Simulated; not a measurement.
# La4S4O4, r2SCAN: a self-consistent calculation at fixed positions

Program: an electronic-structure code (development build), plane waves with its own PAW datasets. The cell is strained, with displaced atoms. It was generated, and needn't be a real material.

## Input

Lengths are in Å, energies in eV and positions fractional. Keys for the starting density, mixing and convergence are left out.

```yaml
crystal:
  lattice:
    - [0.003561, 5.831006, 0.029057]
    - [6.50028, -2.911544, -0.019151]
    - [0.004154, -0.029032, -5.823983]
  atoms:
    - { symbol: La, position: [0.337038, 0.680242, 0.00497] }
    - { symbol: La, position: [0.178432, 0.331753, 0.512803] }
    - { symbol: La, position: [0.647421, 0.296486, 0.011845] }
    - { symbol: La, position: [0.830857, 0.684924, 0.497822] }
    - { symbol: S, position: [0.383805, 0.000883, 0.631486] }
    - { symbol: S, position: [0.104987, 0.999882, 0.113907] }
    - { symbol: S, position: [0.645335, 0.006396, 0.378791] }
    - { symbol: S, position: [0.879014, 0.993169, 0.864859] }
    - { symbol: O, position: [0.50099, 0.501492, 0.769501] }
    - { symbol: O, position: [0.008886, 0.510457, 0.253054] }
    - { symbol: O, position: [0.505084, 0.507996, 0.228255] }
    - { symbol: O, position: [0.986134, 0.503859, 0.734604] }
kpoints:
  mp_grid: { grid: [4, 3, 3], shift: [0.5, 0.0, 0.0] }
magnetization:
  spin_polarized: false
scf:
  occupations: { method: cold, width: 0.0101 }
  lower_state_search: "off"
hamiltonian:
  pseudopotentials: { kind: paw }
  xc: r2scan
basis:
  ecutwfc: 500
```

## Result

- Free energy: -30979.6510 eV per cell, -2581.6376 eV per atom (its zero depends on the PAW datasets)
- Energy extrapolated to zero smearing: -30979.6510 eV per cell
- Valence electrons: 92
- k-points at the start of the run: 18
- Spin: not polarised

Electrons near each atom are the smooth valence density's integral over a sphere (radii in Å: La 1.40, S 1.32, O 0.95). The spheres may overlap, only waves up to 11 Å⁻¹ are summed, and the values aren't ionic charges.

| Atom | Electrons |
|---|---|
| La 1 | 8.33 |
| La 2 | 8.27 |
| La 3 | 8.22 |
| La 4 | 8.29 |
| S 5 | 5.46 |
| S 6 | 5.68 |
| S 7 | 5.48 |
| S 8 | 5.70 |
| O 9 | 5.75 |
| O 10 | 5.73 |
| O 11 | 5.76 |
| O 12 | 5.73 |

Long-wave Fourier components of the smooth valence density, as the integral over the cell of the density times exp(-iG·r), in electrons:

| h k l | d, Å | Re | Im |
|---|---|---|---|
| 0 1 0 | 6.502 | -16.5 | 0.84 |
| 0 0 1 | 5.824 | 0.89 | 0.37 |
| 1 0 0 | 5.323 | -0.74 | 0.71 |
| 1 -1 0 | 5.318 | 1.01 | 0.51 |
| 0 1 1 | 4.341 | 0.91 | 0.24 |
| 0 1 -1 | 4.335 | -0.07 | -0.90 |
| 1 -1 -1 | 3.946 | -4.48 | -0.79 |
| 1 0 -1 | 3.946 | -6.98 | -0.79 |
| 1 0 1 | 3.913 | -5.98 | -0.63 |
| 1 -1 1 | 3.908 | -3.58 | 0.07 |
| 1 1 0 | 3.481 | 0.20 | 2.66 |
| 1 -2 0 | 3.477 | 0.29 | -0.81 |
| 0 2 0 | 3.251 | 18.7 | -1.90 |
| 1 -2 -1 | 2.995 | 19.7 | 0.17 |

This state isn't known to be the ground state.
